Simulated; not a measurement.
# Rh3Cr3As3, r2SCAN: a self-consistent calculation at fixed positions

Program: an electronic-structure code (development build), plane waves with its own PAW datasets. The cell is a slab in vacuum. It was generated, and needn't be a real material.

## Input

Lengths are in Å, energies in eV and positions fractional. Keys for the starting density, mixing and convergence are left out.

```yaml
crystal:
  lattice:
    - [6.292606, 0.0, 0.0]
    - [-3.187275, 5.517319, 0.0]
    - [0.0, 0.0, 18.89880097]
  atoms:
    - { symbol: Rh, position: [0.262428, 0.000412, 0.4522832] }
    - { symbol: Rh, position: [0.738043, 0.735892, 0.45028582] }
    - { symbol: Rh, position: [0.000277, 0.253512, 0.45089435] }
    - { symbol: Cr, position: [0.589458, 0.987729, 0.54579235] }
    - { symbol: Cr, position: [0.410168, 0.403288, 0.54848172] }
    - { symbol: Cr, position: [0.997801, 0.580381, 0.55023278] }
    - { symbol: As, position: [0.004896, 0.994484, 0.55023602] }
    - { symbol: As, position: [0.336602, 0.665534, 0.44976398] }
    - { symbol: As, position: [0.666056, 0.33129, 0.45184078] }
kpoints:
  mp_grid: { grid: [4, 3, 1], shift: [0.0, 0.5, 0.0] }
magnetization:
  spin_polarized: false
scf:
  occupations: { method: fermi_dirac, width: 0.0499 }
  lower_state_search: "off"
hamiltonian:
  pseudopotentials: { kind: paw }
  xc: r2scan
efield:
  axis: 3
  dipole_correction: true
basis:
  ecutwfc: 500
```

## Result

- Free energy: -43977.7901 eV per cell, -4886.4211 eV per atom (its zero depends on the PAW datasets)
- Energy extrapolated to zero smearing: -43977.7261 eV per cell
- Valence electrons: 138
- k-points at the start of the run: 7
- Spin: not polarised

Electrons near each atom are the smooth valence density's integral over a sphere (radii in Å: Rh 1.40, Cr 1.40, As 1.40). The spheres may overlap, only waves up to 11 Å⁻¹ are summed, and the values aren't ionic charges.

| Atom | Electrons |
|---|---|
| Rh 1 | 16.41 |
| Rh 2 | 16.39 |
| Rh 3 | 16.34 |
| Cr 4 | 12.99 |
| Cr 5 | 12.96 |
| Cr 6 | 12.92 |
| As 7 | 14.30 |
| As 8 | 14.42 |
| As 9 | 14.44 |

Long-wave Fourier components of the smooth valence density, as its integral over the cell times exp(-iG·r), in electrons:

| h k l | d, Å | Re | Im |
|---|---|---|---|
| 0 0 1 | 18.899 | -130 | -7.30 |
| 0 0 2 | 9.449 | 107 | 13.3 |
| 0 0 3 | 6.300 | -74.9 | -17.1 |
| 0 1 0 | 5.517 | 4.63 | 0.10 |
| 1 -1 0 | 5.484 | 5.30 | -0.07 |
| 1 0 0 | 5.449 | 3.74 | -0.17 |
| 0 1 1 | 5.296 | -4.46 | 1.35 |
| 0 1 -1 | 5.296 | -4.41 | -1.39 |
| 1 -1 1 | 5.266 | -4.39 | 1.59 |
| 1 -1 -1 | 5.266 | -5.42 | -1.41 |
| 1 0 1 | 5.236 | -3.13 | 2.28 |
| 1 0 -1 | 5.236 | -3.61 | -2.01 |
| 0 1 2 | 4.765 | 3.96 | -2.74 |
| 0 1 -2 | 4.765 | 3.81 | 2.34 |

This state isn't known to be the ground state.
